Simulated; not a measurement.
# As2Cd6, PBE: a self-consistent calculation at fixed positions

Program: an electronic-structure code (development build), plane waves with its own PAW datasets. The cell is a known structure type with other elements put in, then strained and with its atoms displaced. It was generated, and needn't be a real material.

## Input

Lengths are in Å, energies in eV and positions fractional. Keys for the starting density, mixing and convergence are left out.

```yaml
crystal:
  lattice:
    - [-0.040824, 4.237772, -0.086485]
    - [4.353535, -0.040824, 0.011978]
    - [2.131644, 2.276895, -8.810185]
  atoms:
    - { symbol: As, position: [0.079745, 0.093332, 0.75773] }
    - { symbol: As, position: [0.936025, 0.857625, 0.209372] }
    - { symbol: Cd, position: [0.486957, 0.032737, 0.979389] }
    - { symbol: Cd, position: [0.969423, 0.490719, 0.996105] }
    - { symbol: Cd, position: [0.718008, 0.256025, 0.507141] }
    - { symbol: Cd, position: [0.139016, 0.758553, 0.484389] }
    - { symbol: Cd, position: [0.63471, 0.56229, 0.726946] }
    - { symbol: Cd, position: [0.33897, 0.368913, 0.263117] }
kpoints:
  mp_grid: { grid: [5, 4, 2], shift: [0.0, 0.5, 0.0] }
magnetization:
  spin_polarized: false
scf:
  occupations: { method: fermi_dirac, width: 0.1457 }
  lower_state_search: "off"
hamiltonian:
  pseudopotentials: { kind: paw }
  xc: pbe
basis:
  ecutwfc: 420
```

## Result

- Free energy: -59237.1505 eV per cell, -7404.6438 eV per atom (its zero depends on the PAW datasets)
- Energy extrapolated to zero smearing: -59237.0313 eV per cell
- Valence electrons: 150
- k-points at the start of the run: 20
- Spin: not polarised

Electrons near each atom are the smooth valence density's integral over a sphere (radii in Å: As 1.40, Cd 1.40). The spheres may overlap, only waves up to 11 Å⁻¹ are summed, and the values aren't ionic charges.

| Atom | Electrons |
|---|---|
| As 1 | 13.93 |
| As 2 | 13.97 |
| Cd 3 | 18.83 |
| Cd 4 | 18.78 |
| Cd 5 | 18.84 |
| Cd 6 | 18.85 |
| Cd 7 | 18.86 |
| Cd 8 | 18.77 |

Long-wave Fourier components of the smooth valence density, as its integral over the cell times exp(-iG·r), in electrons:

| h k l | d, Å | Re | Im |
|---|---|---|---|
| 0 0 1 | 8.767 | -0.09 | 2.20 |
| 0 0 2 | 4.384 | 9.82 | -0.06 |
| 0 1 0 | 4.230 | -8.29 | -7.18 |
| 0 1 1 | 4.220 | 5.38 | -1.58 |
| 1 0 1 | 4.155 | -18.5 | -6.43 |
| 1 0 0 | 4.079 | 9.17 | 2.51 |
| 0 1 -1 | 3.499 | 3.79 | -2.20 |
| 1 0 2 | 3.497 | 16.7 | 4.75 |
| 0 1 2 | 3.483 | 12.0 | 2.78 |
| 1 0 -1 | 3.365 | 13.8 | 3.23 |
| 1 -1 0 | 3.064 | -5.01 | -25.7 |
| 1 1 1 | 3.007 | -5.28 | -1.71 |
| 1 -1 1 | 2.923 | -0.70 | 4.73 |
| 0 0 3 | 2.922 | 0.21 | 2.13 |

This state isn't known to be the ground state.
